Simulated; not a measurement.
# BN2CH7, PBE: a self-consistent calculation at fixed positions

Program: an electronic-structure code (development build), plane waves with its own PAW datasets. The system is an isolated atom, molecule or cluster in a periodic box.

## Input

Lengths are in Å, energies in eV and positions fractional. Keys for the starting density, mixing and convergence are left out.

```yaml
crystal:
  lattice:
    - [12.991551, 0.0, 0.0]
    - [0.0, 11.850741, 0.0]
    - [0.0, 0.0, 12.946081]
  atoms:
    - { symbol: B, position: [0.42412873, 0.477855033, 0.40668603] }
    - { symbol: "N", position: [0.533375696, 0.508878891, 0.410745477] }
    - { symbol: C, position: [0.568621824, 0.504507412, 0.522331705] }
    - { symbol: "N", position: [0.521414671, 0.603238845, 0.569670666] }
    - { symbol: H, position: [0.356381116, 0.536310008, 0.35763282] }
    - { symbol: H, position: [0.390970942, 0.390688093, 0.439004611] }
    - { symbol: H, position: [0.565791704, 0.43554578, 0.375816506] }
    - { symbol: H, position: [0.643618884, 0.5062174, 0.530095682] }
    - { symbol: H, position: [0.53323365, 0.435571272, 0.557143193] }
    - { symbol: H, position: [0.44721881, 0.592790894, 0.588349226] }
    - { symbol: H, position: [0.559715461, 0.609311907, 0.64236718] }
kpoints:
  mp_grid: { grid: [1, 1, 1], shift: [0.0, 0.0, 0.0] }
magnetization:
  spin_polarized: false
scf:
  occupations: { method: fermi_dirac }
  lower_state_search: "off"
hamiltonian:
  pseudopotentials: { kind: paw }
  xc: pbe
basis:
  ecutwfc: 420
```

## Result

- Free energy: -1285.4311 eV per cell, -116.8574 eV per atom (its zero depends on the PAW datasets)
- Energy extrapolated to zero smearing: -1285.4311 eV per cell
- Valence electrons: 24
- k-points at the start of the run: 1
- Spin: not polarised

Electrons near each atom are the smooth valence density's integral over a sphere (radii in Å: B 1.15, N 1.02, C 1.06, H 0.66). The spheres may overlap, only waves up to 11 Å⁻¹ are summed, and the values aren't ionic charges.

| Atom | Electrons |
|---|---|
| B 1 | 3.43 |
| N 2 | 5.36 |
| C 3 | 4.90 |
| N 4 | 5.45 |
| H 5 | 0.73 |
| H 6 | 0.80 |
| H 7 | 0.87 |
| H 8 | 1.04 |
| H 9 | 0.97 |
| H 10 | 1.00 |
| H 11 | 0.89 |

Long-wave Fourier components of the smooth valence density, as its integral over the cell times exp(-iG·r), in electrons:

| h k l | d, Å | Re | Im |
|---|---|---|---|
| 1 0 0 | 12.992 | -21.4 | 1.96 |
| 0 0 1 | 12.946 | -20.4 | -1.74 |
| 0 1 0 | 11.851 | -21.3 | 3.13 |
| 1 0 1 | 9.170 | 16.6 | -0.84 |
| 1 0 -1 | 9.170 | 19.7 | -3.24 |
| 1 1 0 | 8.755 | 18.1 | -4.96 |
| 1 -1 0 | 8.755 | 19.7 | 1.20 |
| 0 1 1 | 8.741 | 16.0 | -0.41 |
| 0 1 -1 | 8.741 | 20.1 | -4.73 |
| 1 1 1 | 7.253 | -12.1 | 2.73 |
| 1 1 -1 | 7.253 | -18.6 | 6.34 |
| 1 -1 1 | 7.253 | -17.5 | -2.08 |
| 1 -1 -1 | 7.253 | -16.2 | 0.90 |
| 2 0 0 | 6.496 | 15.0 | -3.98 |

This state isn't known to be the ground state.
